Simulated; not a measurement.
# Tb2O4H2, PBE: a self-consistent calculation at fixed positions

Program: an electronic-structure code (development build), plane waves with its own PAW datasets. The cell is a known structure type with other elements put in, at an estimated volume. It was generated, and needn't be a real material.

## Input

Lengths are in Å, energies in eV and positions fractional. Keys for the starting density, mixing and convergence are left out.

```yaml
crystal:
  lattice:
    - [5.58988162, 0.0, 0.0]
    - [0.0, 4.94022165, 0.0]
    - [0.0, 0.0, 3.39913272]
  atoms:
    - { symbol: Tb, position: [0.0, 0.256, 0.0], spin: 6.0 }
    - { symbol: Tb, position: [0.5, 0.744, 0.5], spin: -6.0 }
    - { symbol: O, position: [0.364, 0.469, 0.0] }
    - { symbol: O, position: [0.864, 0.531, 0.5] }
    - { symbol: O, position: [0.667, 0.003, 0.0] }
    - { symbol: O, position: [0.167, 0.997, 0.5] }
    - { symbol: H, position: [0.5275, 0.211, 0.0] }
    - { symbol: H, position: [0.0275, 0.789, 0.5] }
kpoints:
  mp_grid: { grid: [3, 4, 5], shift: [0.0, 0.5, 0.5] }
magnetization:
  spin_polarized: true
scf:
  occupations: { method: fermi_dirac }
hamiltonian:
  pseudopotentials: { kind: paw }
  xc: pbe
basis:
  ecutwfc: 420
```

## Result

- Free energy: -22198.0382 eV per cell, -2774.7548 eV per atom (its zero depends on the PAW datasets)
- Energy extrapolated to zero smearing: -22197.9722 eV per cell
- Valence electrons: 64
- k-points at the start of the run: 18
- Spin: collinear
- Total spin moment of the cell: about 0.0 μB

Electrons near each atom are the smooth valence density's integral over a sphere (radii in Å: Tb 1.40, O 0.95, H 0.66). The spheres may overlap, only waves up to 11 Å⁻¹ are summed, and the values aren't ionic charges. The spin moments are the program's own, from other spheres that don't overlap.

| Atom | Electrons | Spin moment, μB |
|---|---|---|
| Tb 1 | 16.88 | 5.80 |
| Tb 2 | 16.88 | -5.80 |
| O 3 | 5.68 | 0.00 |
| O 4 | 5.68 | 0.00 |
| O 5 | 5.73 | 0.00 |
| O 6 | 5.73 | 0.00 |
| H 7 | 0.59 | 0.00 |
| H 8 | 0.59 | 0.00 |

Long-wave Fourier components of the smooth valence density, as the integral over the cell of the density times exp(-iG·r), in electrons:

| h k l | d, Å | Re | Im |
|---|---|---|---|
| 0 1 0 | 4.940 | -0.68 | 0.00 |
| 1 1 0 | 3.702 | -1.13 | -24.0 |
| 1 -1 0 | 3.702 | 1.13 | 24.0 |
| 1 0 1 | 2.904 | 11.3 | 1.15 |
| 1 0 -1 | 2.904 | 11.3 | 1.15 |
| 0 1 1 | 2.800 | 0.00 | -24.6 |
| 0 1 -1 | 2.800 | 0.00 | -24.6 |
| 2 0 0 | 2.795 | 17.2 | 0.81 |
| 1 1 1 | 2.504 | 0.22 | 12.7 |
| 1 1 -1 | 2.504 | 0.22 | 12.7 |
| 1 -1 1 | 2.504 | 0.22 | 12.7 |
| 1 -1 -1 | 2.504 | 0.22 | 12.7 |
| 0 2 0 | 2.470 | -5.21 | 0.00 |
| 2 1 0 | 2.433 | -3.37 | -14.2 |

This state isn't known to be the ground state. An open f shell has many self-consistent states, and a run often ends in a higher one.
